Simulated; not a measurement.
# N3O6CdCs, r2SCAN: a self-consistent calculation at fixed positions

Program: an electronic-structure code (development build), plane waves with its own PAW datasets. The cell is a crystal's, with a point defect. It was generated, and needn't be a real material.

## Input

Lengths are in Å, energies in eV and positions fractional. Keys for the starting density, mixing and convergence are left out.

```yaml
crystal:
  lattice:
    - [4.089909, 2.227647, 3.300252]
    - [-4.041392, 2.10786, 3.32567]
    - [-0.07948, -4.155951, 3.185303]
  atoms:
    - { symbol: "N", position: [0.048404, 0.096878, 0.479541] }
    - { symbol: O, position: [0.482892, 0.047469, 0.086023] }
    - { symbol: "N", position: [0.098151, 0.482303, 0.048505] }
    - { symbol: O, position: [0.875683, 0.004339, 0.611383] }
    - { symbol: O, position: [0.607585, 0.870968, 0.005835] }
    - { symbol: O, position: [0.004263, 0.609756, 0.869018] }
    - { symbol: Cd, position: [0.020413, 0.025923, 0.021191] }
    - { symbol: "N", position: [0.252367, 0.079899, 0.561511] }
    - { symbol: O, position: [0.573499, 0.24382, 0.07323] }
    - { symbol: O, position: [0.083743, 0.568156, 0.256057] }
    - { symbol: Cs, position: [0.545225, 0.554542, 0.564009] }
kpoints:
  mp_grid: { grid: [3, 3, 4], shift: [0.5, 0.5, 0.5] }
magnetization:
  spin_polarized: true
scf:
  occupations: { method: gaussian, width: 0.0299 }
hamiltonian:
  pseudopotentials: { kind: paw }
  xc: r2scan
total_charge: 1
basis:
  ecutwfc: 500
```

## Result

- Free energy: -18510.3283 eV per cell, -1682.7571 eV per atom (its zero depends on the PAW datasets)
- Energy extrapolated to zero smearing: -18510.3270 eV per cell
- Valence electrons: 79
- k-points at the start of the run: 18
- Spin: collinear
- Total spin moment of the cell: about -1.0 μB

Electrons near each atom are the smooth valence density's integral over a sphere (radii in Å: N 1.02, O 0.95, Cd 1.40, Cs 1.40). The spheres may overlap, only waves up to 11 Å⁻¹ are summed, and the values aren't ionic charges. The spin moments are the program's own, from other spheres that don't overlap.

| Atom | Electrons | Spin moment, μB |
|---|---|---|
| N 1 | 5.87 | 0.03 |
| O 2 | 6.28 | -0.11 |
| N 3 | 5.97 | 0.02 |
| O 4 | 5.92 | 0.03 |
| O 5 | 5.75 | -0.02 |
| O 6 | 5.87 | 0.04 |
| Cd 7 | 18.38 | -0.01 |
| N 8 | 5.08 | -0.32 |
| O 9 | 6.01 | -0.12 |
| O 10 | 5.97 | 0.01 |
| Cs 11 | 6.65 | -0.01 |

Long-wave Fourier components of the smooth valence density, as its integral over the cell times exp(-iG·r), in electrons:

| h k l | d, Å | Re | Im |
|---|---|---|---|
| 1 0 0 | 5.703 | 18.5 | -2.39 |
| 0 1 0 | 5.625 | 19.5 | -3.13 |
| 0 0 1 | 5.220 | 21.0 | -3.22 |
| 1 -1 0 | 4.064 | 10.4 | 0.82 |
| 0 1 1 | 3.975 | 7.02 | 0.34 |
| 1 1 0 | 3.948 | 5.04 | 3.85 |
| 1 0 1 | 3.916 | 3.32 | 2.46 |
| 1 0 -1 | 3.788 | 11.1 | 0.43 |
| 0 1 -1 | 3.693 | 13.7 | -0.97 |
| 1 1 1 | 3.268 | -0.41 | 10.9 |
| 1 -1 -1 | 3.254 | -6.18 | -7.89 |
| 1 -1 1 | 3.162 | -6.22 | 6.36 |
| 1 1 -1 | 3.041 | -5.97 | 4.60 |
| 2 0 0 | 2.851 | 28.6 | -15.2 |

This state isn't known to be the ground state.
